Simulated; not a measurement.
# NaNiO2, PBEsol with spin-orbit coupling: a self-consistent calculation at fixed positions

Program: an electronic-structure code (development build), plane waves with its own PAW datasets. The cell is a known structure type with other elements put in, at an estimated volume. It was generated, and needn't be a real material.

## Input

Lengths are in Å, energies in eV and positions fractional. Keys for the starting density, mixing and convergence are left out.

```yaml
crystal:
  lattice:
    - [1.388668, 2.405243, 0.0]
    - [-1.388668, 2.405243, 0.0]
    - [0.0, -1.603496, 5.125997]
  atoms:
    - { symbol: Na, position: [0.0, 0.0, 0.0] }
    - { symbol: Ni, position: [0.5, 0.5, 0.5], spin: 2, spin_axis: [-0.7175, 0.5074, 0.47723] }
    - { symbol: O, position: [0.228, 0.228, 0.684] }
    - { symbol: O, position: [0.772, 0.772, 0.316] }
kpoints:
  mp_grid: { grid: [7, 7, 4], shift: [0.5, 0.5, 0.0] }
magnetization:
  noncollinear: true
  spin_orbit: true
scf:
  occupations: { method: gaussian, width: 0.2318 }
hamiltonian:
  pseudopotentials: { kind: paw_fr }
  xc: pbesol
basis:
  ecutwfc: 420
```

## Result

- Free energy: -8401.8816 eV per cell, -2100.4704 eV per atom (its zero depends on the PAW datasets)
- Energy extrapolated to zero smearing: -8401.8533 eV per cell
- Valence electrons: 39
- k-points at the start of the run: 99
- Spin: spinor wavefunctions
- Total spin moment of the cell: about (-0.7, 0.5, 0.5) μB

Electrons near each atom are the smooth valence density's integral over a sphere (radii in Å: Na 1.40, Ni 1.38, O 0.95). The spheres may overlap, only waves up to 11 Å⁻¹ are summed, and the values aren't ionic charges. The spin moments are the program's own, under a smooth weight round each atom that overlaps its neighbours', so an atom can show some of a neighbour's spin and they needn't add up to the total.

| Atom | Electrons | Spin moment (x, y, z), μB |
|---|---|---|
| Na 1 | 8.74 | -0.02, 0.01, 0.01 |
| Ni 2 | 19.51 | -0.54, 0.38, 0.36 |
| O 3 | 5.78 | -0.17, 0.12, 0.11 |
| O 4 | 5.78 | -0.17, 0.12, 0.11 |

Long-wave Fourier components of the smooth valence density, as its integral over the cell times exp(-iG·r), in electrons:

| h k l | d, Å | Re | Im |
|---|---|---|---|
| 0 0 1 | 5.126 | -12.6 | 0.00 |
| 0 0 2 | 2.563 | 13.1 | 0.00 |
| 0 1 0 | 2.376 | -4.88 | 0.00 |
| 1 0 0 | 2.376 | -4.88 | 0.00 |
| 1 1 -1 | 2.376 | -4.88 | 0.00 |
| 0 1 -1 | 2.296 | 10.5 | 0.00 |
| 1 0 -1 | 2.296 | 10.5 | 0.00 |
| 1 1 0 | 2.296 | 10.5 | 0.00 |
| 0 1 1 | 2.039 | 21.3 | 0.00 |
| 1 0 1 | 2.039 | 21.3 | 0.00 |
| 1 1 -2 | 2.039 | 21.3 | 0.00 |
| 0 1 -2 | 1.895 | -1.37 | 0.00 |
| 1 0 -2 | 1.895 | -1.37 | 0.00 |
| 1 1 1 | 1.895 | -1.37 | 0.00 |

This state isn't known to be the ground state.
